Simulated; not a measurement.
# Ga9Ru3Lu3, a composed functional: a self-consistent calculation at fixed positions

Program: an electronic-structure code (development build), plane waves with its own PAW datasets. The cell is a known structure type with other elements put in, at an estimated volume. It was generated, and needn't be a real material.

## Input

Lengths are in Å, energies in eV and positions fractional. Keys for the starting density, mixing and convergence are left out.

```yaml
crystal:
  lattice:
    - [6.384763, 0.0, 0.0]
    - [0.0, 6.384763, 0.0]
    - [0.0, 0.0, 6.384763]
  atoms:
    - { symbol: Ga, position: [0.5, 0.5, 0.5] }
    - { symbol: Ga, position: [0.2113, 0.2113, 0.2113] }
    - { symbol: Ga, position: [0.7887, 0.2113, 0.2113] }
    - { symbol: Ga, position: [0.7887, 0.7887, 0.2113] }
    - { symbol: Ga, position: [0.2113, 0.7887, 0.2113] }
    - { symbol: Ga, position: [0.2113, 0.7887, 0.7887] }
    - { symbol: Ga, position: [0.7887, 0.7887, 0.7887] }
    - { symbol: Ga, position: [0.7887, 0.2113, 0.7887] }
    - { symbol: Ga, position: [0.2113, 0.2113, 0.7887] }
    - { symbol: Ru, position: [0.5, 0.0, 0.0] }
    - { symbol: Ru, position: [0.0, 0.5, 0.0] }
    - { symbol: Ru, position: [0.0, 0.0, 0.5] }
    - { symbol: Lu, position: [0.0, 0.5, 0.5] }
    - { symbol: Lu, position: [0.5, 0.0, 0.5] }
    - { symbol: Lu, position: [0.5, 0.5, 0.0] }
kpoints:
  mp_grid: { grid: [3, 3, 3], shift: [0.5, 0.5, 0.5] }
magnetization:
  spin_polarized: false
scf:
  occupations: { method: cold, width: 0.0133 }
  lower_state_search: "off"
hamiltonian:
  pseudopotentials: { kind: paw }
  xc: { exchange: { rpbe: 0.33, rpw86: 0.67 }, correlation: vwn5 }
basis:
  ecutwfc: 420
```

## Result

- Free energy: -97044.4866 eV per cell, -6469.6324 eV per atom (its zero depends on the PAW datasets)
- Energy extrapolated to zero smearing: -97044.4867 eV per cell
- Valence electrons: 240
- k-points at the start of the run: 4
- Spin: not polarised

Electrons near each atom are the smooth valence density's integral over a sphere (radii in Å: Ga 1.40, Ru 1.40, Lu 1.40). The spheres may overlap, only waves up to 11 Å⁻¹ are summed, and the values aren't ionic charges.

| Atom | Electrons |
|---|---|
| Ga 1 | 11.90 |
| Ga 2 | 12.26 |
| Ga 3 | 12.26 |
| Ga 4 | 12.26 |
| Ga 5 | 12.26 |
| Ga 6 | 12.26 |
| Ga 7 | 12.26 |
| Ga 8 | 12.26 |
| Ga 9 | 12.26 |
| Ru 10 | 15.32 |
| Ru 11 | 15.32 |
| Ru 12 | 15.32 |
| Lu 13 | 22.92 |
| Lu 14 | 22.92 |
| Lu 15 | 22.92 |

Long-wave Fourier components of the smooth valence density, as its integral over the cell times exp(-iG·r), in electrons:

| h k l | d, Å | Re | Im |
|---|---|---|---|
| 0 0 1 | 6.385 | 2.59 | 0.00 |
| 0 1 0 | 6.385 | 2.59 | 0.00 |
| 1 0 0 | 6.385 | 2.59 | 0.00 |
| 0 1 1 | 4.515 | -17.6 | 0.00 |
| 0 1 -1 | 4.515 | -17.6 | 0.00 |
| 1 0 1 | 4.515 | -17.6 | 0.00 |
| 1 0 -1 | 4.515 | -17.6 | 0.00 |
| 1 1 0 | 4.515 | -17.6 | 0.00 |
| 1 -1 0 | 4.515 | -17.6 | 0.00 |
| 1 1 1 | 3.686 | 13.9 | 0.00 |
| 1 1 -1 | 3.686 | 13.9 | 0.00 |
| 1 -1 1 | 3.686 | 13.9 | 0.00 |
| 1 -1 -1 | 3.686 | 13.9 | 0.00 |
| 0 0 2 | 3.192 | 26.9 | 0.00 |

This state isn't known to be the ground state.
